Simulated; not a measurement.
# Fe2MnGa, PBE: a self-consistent calculation at fixed positions

Program: an electronic-structure code (development build), plane waves with its own PAW datasets. The cell is a known structure type with other elements put in, at an estimated volume. It was generated, and needn't be a real material.

## Input

Lengths are in Å, energies in eV and positions fractional. Keys for the starting density, mixing and convergence are left out.

```yaml
crystal:
  lattice:
    - [0.0, 2.924351, 2.924351]
    - [2.924351, 0.0, 2.924351]
    - [2.924351, 2.924351, 0.0]
  atoms:
    - { symbol: Fe, position: [0.25, 0.25, 0.25] }
    - { symbol: Fe, position: [0.75, 0.75, 0.75] }
    - { symbol: Mn, position: [0.0, 0.0, 0.0] }
    - { symbol: Ga, position: [0.5, 0.5, 0.5] }
kpoints:
  mp_grid: { grid: [5, 5, 5], shift: [0.0, 0.0, 0.0] }
magnetization:
  spin_polarized: false
scf:
  occupations: { method: fermi_dirac }
  lower_state_search: "off"
hamiltonian:
  pseudopotentials: { kind: paw }
  xc: pbe
basis:
  ecutwfc: 420
```

## Result

- Free energy: -16642.2385 eV per cell, -4160.5596 eV per atom (its zero depends on the PAW datasets)
- Energy extrapolated to zero smearing: -16642.0910 eV per cell
- Valence electrons: 60
- k-points at the start of the run: 10
- Spin: not polarised

Electrons near each atom are the smooth valence density's integral over a sphere (radii in Å: Fe 1.40, Mn 1.40, Ga 1.40). The spheres may overlap, only waves up to 11 Å⁻¹ are summed, and the values aren't ionic charges.

| Atom | Electrons |
|---|---|
| Fe 1 | 15.97 |
| Fe 2 | 15.97 |
| Mn 3 | 14.77 |
| Ga 4 | 12.49 |

Long-wave Fourier components of the smooth valence density, as its integral over the cell times exp(-iG·r), in electrons:

| h k l | d, Å | Re | Im |
|---|---|---|---|
| 0 0 1 | 3.377 | 1.47 | 0.00 |
| 0 1 0 | 3.377 | 1.47 | 0.00 |
| 1 0 0 | 3.377 | 1.47 | 0.00 |
| 1 1 1 | 3.377 | 1.47 | 0.00 |
| 0 1 1 | 2.924 | -3.38 | 0.00 |
| 1 0 1 | 2.924 | -3.38 | 0.00 |
| 1 1 0 | 2.924 | -3.38 | 0.00 |
| 0 1 -1 | 2.068 | 32.0 | 0.00 |
| 1 0 -1 | 2.068 | 32.0 | 0.00 |
| 1 1 2 | 2.068 | 32.0 | 0.00 |
| 1 -1 0 | 2.068 | 32.0 | 0.00 |
| 1 2 1 | 2.068 | 32.0 | 0.00 |
| 2 1 1 | 2.068 | 32.0 | 0.00 |
| 0 1 2 | 1.764 | 0.20 | 0.00 |

This state isn't known to be the ground state.
